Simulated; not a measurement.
# Sn2Y2Au2, r2SCAN: a self-consistent calculation at fixed positions

Program: an electronic-structure code (development build), plane waves with its own PAW datasets. The cell is a slab in vacuum. It was generated, and needn't be a real material.

## Input

Lengths are in Å, energies in eV and positions fractional. Keys for the starting density, mixing and convergence are left out.

```yaml
crystal:
  lattice:
    - [4.701972, 0.0, 0.0]
    - [-2.177557, 8.66405, 0.0]
    - [0.0, 0.0, 19.13540768]
  atoms:
    - { symbol: Sn, position: [0.532763, 0.560195, 0.47939232] }
    - { symbol: Sn, position: [0.230638, 0.018865, 0.44420271] }
    - { symbol: "Y", position: [0.900446, 0.304637, 0.45958788] }
    - { symbol: "Y", position: [0.687585, 0.909462, 0.55057142] }
    - { symbol: Au, position: [0.358961, 0.236241, 0.55579729] }
    - { symbol: Au, position: [0.094328, 0.699165, 0.52375368] }
kpoints:
  mp_grid: { grid: [4, 2, 1], shift: [0.0, 0.5, 0.0] }
magnetization:
  spin_polarized: false
scf:
  occupations: { method: fermi_dirac }
  lower_state_search: "off"
hamiltonian:
  pseudopotentials: { kind: paw }
  xc: r2scan
efield:
  axis: 3
  dipole_correction: true
basis:
  ecutwfc: 500
```

## Result

- Free energy: -46122.9288 eV per cell, -7687.1548 eV per atom (its zero depends on the PAW datasets)
- Energy extrapolated to zero smearing: -46122.8306 eV per cell
- Valence electrons: 88
- k-points at the start of the run: 4
- Spin: not polarised

Electrons near each atom are the smooth valence density's integral over a sphere (radii in Å: Sn 1.40, Y 1.40, Au 1.40). The spheres may overlap, only waves up to 11 Å⁻¹ are summed, and the values aren't ionic charges.

| Atom | Electrons |
|---|---|
| Sn 1 | 12.23 |
| Sn 2 | 12.17 |
| Y 3 | 8.69 |
| Y 4 | 8.70 |
| Au 5 | 17.78 |
| Au 6 | 17.84 |

Long-wave Fourier components of the smooth valence density, as its integral over the cell times exp(-iG·r), in electrons:

| h k l | d, Å | Re | Im |
|---|---|---|---|
| 0 0 1 | 19.135 | -83.4 | 3.36 |
| 0 0 2 | 9.568 | 70.7 | -6.20 |
| 0 1 0 | 8.664 | 1.55 | -1.43 |
| 0 1 1 | 7.893 | -0.62 | 0.41 |
| 0 1 -1 | 7.893 | -0.47 | 0.44 |
| 0 1 2 | 6.422 | -1.81 | 2.19 |
| 0 1 -2 | 6.422 | -2.55 | 2.42 |
| 0 0 3 | 6.378 | -52.9 | 8.06 |
| 0 1 3 | 5.137 | 4.79 | -5.51 |
| 0 1 -3 | 5.137 | 6.88 | -6.49 |
| 0 0 4 | 4.784 | 33.6 | -8.70 |
| 1 0 0 | 4.560 | -3.08 | -17.8 |
| 1 -1 0 | 4.514 | 7.27 | -17.2 |
| 1 0 1 | 4.436 | 3.62 | 14.0 |

This state isn't known to be the ground state.
